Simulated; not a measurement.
# Fe2Li2As2, r2SCAN: a self-consistent calculation at fixed positions

Program: an electronic-structure code (development build), plane waves with its own PAW datasets. The cell is strained, with displaced atoms. It was generated, and needn't be a real material.

## Input

Lengths are in Å, energies in eV and positions fractional. Keys for the starting density, mixing and convergence are left out.

```yaml
crystal:
  lattice:
    - [3.736097, -0.002708, -0.02476]
    - [-0.002708, 3.65594, 0.016341]
    - [-0.041632, 0.027476, 6.261687]
  atoms:
    - { symbol: Fe, position: [0.010767, 0.014962, 0.026594] }
    - { symbol: Fe, position: [0.470423, 0.445794, 0.982664] }
    - { symbol: Li, position: [0.561458, 0.001356, 0.778966] }
    - { symbol: Li, position: [0.036317, 0.507902, 0.248157] }
    - { symbol: As, position: [0.455552, 0.006205, 0.262636] }
    - { symbol: As, position: [0.028414, 0.5116, 0.738711] }
kpoints:
  mp_grid: { grid: [5, 5, 3], shift: [0.0, 0.5, 0.0] }
magnetization:
  spin_polarized: false
scf:
  occupations: { method: gaussian, width: 0.2765 }
  lower_state_search: "off"
hamiltonian:
  pseudopotentials: { kind: paw }
  xc: r2scan
basis:
  ecutwfc: 500
```

## Result

- Free energy: -19110.2853 eV per cell, -3185.0476 eV per atom (its zero depends on the PAW datasets)
- Energy extrapolated to zero smearing: -19110.1857 eV per cell
- Valence electrons: 68
- k-points at the start of the run: 38
- Spin: not polarised

Electrons near each atom are the smooth valence density's integral over a sphere (radii in Å: Fe 1.40, Li 1.40, As 1.40). The spheres may overlap, only waves up to 11 Å⁻¹ are summed, and the values aren't ionic charges.

| Atom | Electrons |
|---|---|
| Fe 1 | 16.19 |
| Fe 2 | 16.20 |
| Li 3 | 3.53 |
| Li 4 | 3.41 |
| As 5 | 14.35 |
| As 6 | 14.25 |

Long-wave Fourier components of the smooth valence density, as its integral over the cell times exp(-iG·r), in electrons:

| h k l | d, Å | Re | Im |
|---|---|---|---|
| 0 0 1 | 6.261 | 27.6 | -0.88 |
| 1 0 0 | 3.736 | 0.55 | -8.12 |
| 0 1 0 | 3.656 | 0.70 | -4.97 |
| 1 0 -1 | 3.227 | 1.96 | -16.0 |
| 1 0 1 | 3.190 | -2.27 | 10.8 |
| 0 1 1 | 3.169 | -0.01 | -25.2 |
| 0 1 -1 | 3.145 | 1.56 | 15.0 |
| 0 0 2 | 3.131 | -1.57 | -0.50 |
| 1 -1 0 | 2.615 | -0.10 | -2.31 |
| 1 1 0 | 2.611 | -1.46 | 4.85 |
| 1 -1 -1 | 2.426 | 24.2 | -0.14 |
| 1 0 -2 | 2.415 | -0.63 | 9.69 |
| 1 1 -1 | 2.413 | 24.2 | 4.14 |
| 1 1 1 | 2.407 | 13.9 | 2.95 |

This state isn't known to be the ground state.
